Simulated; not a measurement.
# Pt4Mg2Ga2, a composed functional: a self-consistent calculation at fixed positions

Program: an electronic-structure code (development build), plane waves with its own PAW datasets. The cell is a known structure type with other elements put in, then strained and with its atoms displaced. It was generated, and needn't be a real material.

## Input

Lengths are in Å, energies in eV and positions fractional. Keys for the starting density, mixing and convergence are left out.

```yaml
crystal:
  lattice:
    - [2.121979, 3.69368, 0.000586]
    - [-2.154635, 3.712534, 0.016703]
    - [-0.031271, 0.019367, 8.345443]
  atoms:
    - { symbol: Pt, position: [0.285395, 0.328969, 0.116143] }
    - { symbol: Pt, position: [0.627826, 0.686937, 0.570056] }
    - { symbol: Pt, position: [0.330294, 0.366518, 0.408495] }
    - { symbol: Pt, position: [0.647765, 0.710655, 0.910151] }
    - { symbol: Mg, position: [0.650381, 0.635187, 0.259641] }
    - { symbol: Mg, position: [0.299515, 0.346859, 0.765292] }
    - { symbol: Ga, position: [0.045853, 0.987747, 0.016426] }
    - { symbol: Ga, position: [0.005296, 0.933696, 0.505041] }
kpoints:
  mp_grid: { grid: [3, 3, 2], shift: [0, 0, 0] }
magnetization:
  spin_polarized: false
scf:
  occupations: { method: fermi_dirac }
hamiltonian:
  pseudopotentials: { kind: paw }
  xc: { preset: r2scan0, exx: 0.318 }
basis:
  ecutwfc: 500
```

## Result

The hybrid ran on the mesh above. Its free energy and density were then corrected to a 5×5×2 mesh, by adding the change that an r2SCAN run showed between the two meshes.

- Free energy: -61564.1361 eV per cell, -7695.5170 eV per atom (its zero depends on the PAW datasets)
- Valence electrons: 118
- k-points at the start of the run: 10
- Spin: not polarised

Electrons near each atom are the smooth valence density's integral over a sphere (radii in Å: Pt 1.40, Mg 1.40, Ga 1.40). The spheres may overlap, only waves up to 11 Å⁻¹ are summed, and the values aren't ionic charges.

| Atom | Electrons |
|---|---|
| Pt 1 | 17.30 |
| Pt 2 | 17.27 |
| Pt 3 | 17.39 |
| Pt 4 | 17.16 |
| Mg 5 | 9.29 |
| Mg 6 | 9.01 |
| Ga 7 | 12.36 |
| Ga 8 | 12.59 |

Long-wave Fourier components of the smooth valence density, as its integral over the cell times exp(-iG·r), in electrons:

| h k l | d, Å | Re | Im |
|---|---|---|---|
| 0 0 1 | 8.345 | -2.29 | -5.09 |
| 0 0 2 | 4.173 | 26.6 | 0.44 |
| 0 1 0 | 3.717 | -13.3 | 7.88 |
| 1 1 0 | 3.703 | -14.5 | -0.98 |
| 1 0 0 | 3.689 | -13.0 | -8.49 |
| 0 1 1 | 3.407 | -6.56 | 0.02 |
| 1 1 1 | 3.390 | 2.26 | -7.63 |
| 0 1 -1 | 3.385 | 16.3 | -9.42 |
| 1 0 -1 | 3.380 | 13.6 | -1.97 |
| 1 1 -1 | 3.379 | -13.3 | -4.73 |
| 1 0 1 | 3.369 | -5.62 | -4.14 |
| 0 1 2 | 2.788 | 15.0 | 6.48 |
| 0 0 3 | 2.782 | -9.16 | 0.00 |
| 1 1 2 | 2.776 | 11.8 | -3.16 |

This state isn't known to be the ground state.
